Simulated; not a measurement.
# Ni2S2Tl, r2SCAN: a self-consistent calculation at fixed positions

Program: an electronic-structure code (development build), plane waves with its own PAW datasets. The cell is strained, with displaced atoms. It was generated, and needn't be a real material.

## Input

Lengths are in Å, energies in eV and positions fractional. Keys for the starting density, mixing and convergence are left out.

```yaml
crystal:
  lattice:
    - [0.148072, 3.833309, 0.012199]
    - [3.882399, 0.148072, 0.14202]
    - [1.776101, 1.97015, -6.46767]
  atoms:
    - { symbol: Ni, position: [0.751909, 0.247813, 0.499742] }
    - { symbol: Ni, position: [0.24616, 0.749086, 0.497578] }
    - { symbol: S, position: [0.351829, 0.355765, 0.277154] }
    - { symbol: S, position: [0.645145, 0.634266, 0.710179] }
    - { symbol: Tl, position: [0.995646, 0.008759, 0.992923] }
kpoints:
  mp_grid: { grid: [5, 5, 3], shift: [0.0, 0.0, 0.0] }
magnetization:
  spin_polarized: false
scf:
  occupations: { method: gaussian, width: 0.1024 }
  lower_state_search: "off"
hamiltonian:
  pseudopotentials: { kind: paw }
  xc: r2scan
basis:
  ecutwfc: 500
```

## Result

- Free energy: -24962.0056 eV per cell, -4992.4011 eV per atom (its zero depends on the PAW datasets)
- Energy extrapolated to zero smearing: -24961.9876 eV per cell
- Valence electrons: 61
- k-points at the start of the run: 38
- Spin: not polarised

Electrons near each atom are the smooth valence density's integral over a sphere (radii in Å: Ni 1.38, S 1.32, Tl 1.40). The spheres may overlap, only waves up to 11 Å⁻¹ are summed, and the values aren't ionic charges.

| Atom | Electrons |
|---|---|
| Ni 1 | 17.61 |
| Ni 2 | 17.59 |
| S 3 | 5.32 |
| S 4 | 5.36 |
| Tl 5 | 11.18 |

Long-wave Fourier components of the smooth valence density, as its integral over the cell times exp(-iG·r), in electrons:

| h k l | d, Å | Re | Im |
|---|---|---|---|
| 0 0 1 | 6.532 | -24.6 | 0.12 |
| 0 1 0 | 3.783 | 4.00 | -0.61 |
| 1 0 0 | 3.673 | 4.66 | 0.18 |
| 1 0 1 | 3.669 | 3.02 | 0.37 |
| 0 1 1 | 3.636 | 4.12 | -0.37 |
| 0 0 2 | 3.266 | 30.3 | 0.70 |
| 0 1 -1 | 3.001 | 11.2 | -0.72 |
| 1 0 -1 | 2.877 | 10.6 | -0.24 |
| 1 0 2 | 2.871 | 11.5 | 1.15 |
| 1 1 1 | 2.829 | -15.3 | -0.14 |
| 0 1 2 | 2.792 | 10.1 | 0.66 |
| 1 1 0 | 2.650 | 30.7 | 0.19 |
| 1 -1 0 | 2.621 | -15.5 | 0.48 |
| 1 1 2 | 2.546 | 29.9 | 1.07 |

This state isn't known to be the ground state.
